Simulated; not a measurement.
# Ir4Ge4Ce2, a composed functional: a self-consistent calculation at fixed positions

Program: an electronic-structure code (development build), plane waves with its own PAW datasets. The cell is a slab in vacuum. It was generated, and needn't be a real material.

## Input

Lengths are in Å, energies in eV and positions fractional. Keys for the starting density, mixing and convergence are left out.

```yaml
crystal:
  lattice:
    - [4.195674, 0.0, 0.0]
    - [-0.00366, 9.964284, 0.0]
    - [0.0, 0.0, 19.15571531]
  atoms:
    - { symbol: Ir, position: [0.994419, 0.005096, 0.4437318], spin: 0.12 }
    - { symbol: Ir, position: [0.503387, 0.99441, 0.55570149], spin: 0.12 }
    - { symbol: Ge, position: [0.498954, 0.860304, 0.44488192] }
    - { symbol: Ge, position: [0.002974, 0.140487, 0.5562682] }
    - { symbol: Ce, position: [0.471116, 0.263049, 0.4451649], spin: 0.28 }
    - { symbol: Ce, position: [0.003699, 0.744142, 0.55008214], spin: 0.28 }
    - { symbol: Ge, position: [0.003249, 0.50128, 0.44815703] }
    - { symbol: Ge, position: [0.513633, 0.509247, 0.55382686] }
    - { symbol: Ir, position: [0.506176, 0.62723, 0.44495475], spin: 0.12 }
    - { symbol: Ir, position: [0.011987, 0.381968, 0.55254928], spin: 0.12 }
kpoints:
  mp_grid: { grid: [4, 2, 1], shift: [0.5, 0.5, 0.0] }
magnetization:
  spin_polarized: true
scf:
  occupations: { method: methfessel_paxton, width: 0.1086 }
  lower_state_search: "off"
hamiltonian:
  pseudopotentials: { kind: paw }
  xc: { exchange: { rpw86: 0.43, slater: 0.57 }, correlation: pbesol }
efield:
  axis: 3
  dipole_correction: true
basis:
  ecutwfc: 420
```

## Result

- Free energy: -77047.6258 eV per cell, -7704.7626 eV per atom (its zero depends on the PAW datasets)
- Valence electrons: 148
- Spin: collinear
- Total spin moment of the cell: about 2.0 μB

Electrons near each atom are the smooth valence density's integral over a sphere (radii in Å: Ir 1.40, Ge 1.40, Ce 1.40). The spheres may overlap, only waves up to 11 Å⁻¹ are summed, and the values aren't ionic charges. The spin moments are the program's own, from other spheres that don't overlap.

| Atom | Electrons | Spin moment, μB |
|---|---|---|
| Ir 1 | 15.88 | 0.05 |
| Ir 2 | 15.89 | 0.05 |
| Ge 3 | 13.32 | 0.01 |
| Ge 4 | 13.19 | 0.02 |
| Ce 5 | 9.28 | 0.82 |
| Ce 6 | 9.31 | 0.73 |
| Ge 7 | 13.41 | 0.00 |
| Ge 8 | 13.32 | 0.00 |
| Ir 9 | 16.18 | -0.01 |
| Ir 10 | 16.17 | -0.01 |

Long-wave Fourier components of the smooth valence density, as the integral over the cell of the density times exp(-iG·r), in electrons:

| h k l | d, Å | Re | Im |
|---|---|---|---|
| 0 0 1 | 19.156 | -137 | -0.37 |
| 0 1 0 | 9.964 | -1.84 | 1.62 |
| 0 0 2 | 9.578 | 108 | 0.57 |
| 0 1 1 | 8.840 | 9.23 | -1.61 |
| 0 1 -1 | 8.840 | -5.17 | -1.53 |
| 0 1 2 | 6.905 | -15.8 | 1.50 |
| 0 1 -2 | 6.905 | 10.9 | 1.33 |
| 0 0 3 | 6.385 | -67.5 | -0.53 |
| 0 1 3 | 5.376 | 20.5 | -1.32 |
| 0 1 -3 | 5.376 | -14.7 | -1.02 |
| 0 2 0 | 4.982 | 32.1 | -0.80 |
| 0 2 1 | 4.822 | -30.6 | 1.36 |
| 0 2 -1 | 4.822 | -29.1 | -0.05 |
| 0 0 4 | 4.789 | 24.4 | 0.28 |

This state isn't known to be the ground state. An open f shell has many self-consistent states, and a run often ends in a higher one.
